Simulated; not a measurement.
# Hf2Hg4, PBE: a self-consistent calculation at fixed positions

Program: an electronic-structure code (development build), plane waves with its own PAW datasets. The cell is a known structure type with other elements put in, at an estimated volume. It was generated, and needn't be a real material.

## Input

Lengths are in Å, energies in eV and positions fractional. Keys for the starting density, mixing and convergence are left out.

```yaml
crystal:
  lattice:
    - [0.0, 4.226773, 4.226773]
    - [4.226773, 0.0, 4.226773]
    - [4.226773, 4.226773, 0.0]
  atoms:
    - { symbol: Hf, position: [0.0, 0.0, 0.0] }
    - { symbol: Hf, position: [0.25, 0.25, 0.25] }
    - { symbol: Hg, position: [0.625, 0.625, 0.625] }
    - { symbol: Hg, position: [0.125, 0.625, 0.625] }
    - { symbol: Hg, position: [0.625, 0.625, 0.125] }
    - { symbol: Hg, position: [0.625, 0.125, 0.625] }
kpoints:
  mp_grid: { grid: [4, 4, 4], shift: [0.0, 0.0, 0.0] }
magnetization:
  spin_polarized: false
scf:
  occupations: { method: fermi_dirac }
  lower_state_search: "off"
hamiltonian:
  pseudopotentials: { kind: paw }
  xc: pbe
basis:
  ecutwfc: 420
```

## Result

- Free energy: -86694.1866 eV per cell, -14449.0311 eV per atom (its zero depends on the PAW datasets)
- Energy extrapolated to zero smearing: -86694.0756 eV per cell
- Valence electrons: 132
- k-points at the start of the run: 8
- Spin: not polarised

Electrons near each atom are the smooth valence density's integral over a sphere (radii in Å: Hf 1.40, Hg 1.40). The spheres may overlap, only waves up to 11 Å⁻¹ are summed, and the values aren't ionic charges.

| Atom | Electrons |
|---|---|
| Hf 1 | 23.54 |
| Hf 2 | 23.54 |
| Hg 3 | 18.58 |
| Hg 4 | 18.58 |
| Hg 5 | 18.58 |
| Hg 6 | 18.58 |

Long-wave Fourier components of the smooth valence density, as its integral over the cell times exp(-iG·r), in electrons:

| h k l | d, Å | Re | Im |
|---|---|---|---|
| 0 0 1 | 4.881 | -1.58 | 1.58 |
| 0 1 0 | 4.881 | -1.58 | 1.58 |
| 1 0 0 | 4.881 | -1.58 | 1.58 |
| 1 1 1 | 4.881 | -1.58 | -1.58 |
| 0 1 -1 | 2.989 | 34.3 | 0.00 |
| 1 0 -1 | 2.989 | 34.3 | 0.00 |
| 1 1 2 | 2.989 | 34.3 | 0.00 |
| 1 2 1 | 2.989 | 34.3 | 0.00 |
| 1 -1 0 | 2.989 | 34.3 | 0.00 |
| 2 1 1 | 2.989 | 34.3 | 0.00 |
| 0 1 2 | 2.549 | 30.4 | 30.4 |
| 0 2 1 | 2.549 | 30.4 | 30.4 |
| 1 0 2 | 2.549 | 30.4 | 30.4 |
| 1 1 -1 | 2.549 | 30.4 | -30.4 |

This state isn't known to be the ground state.
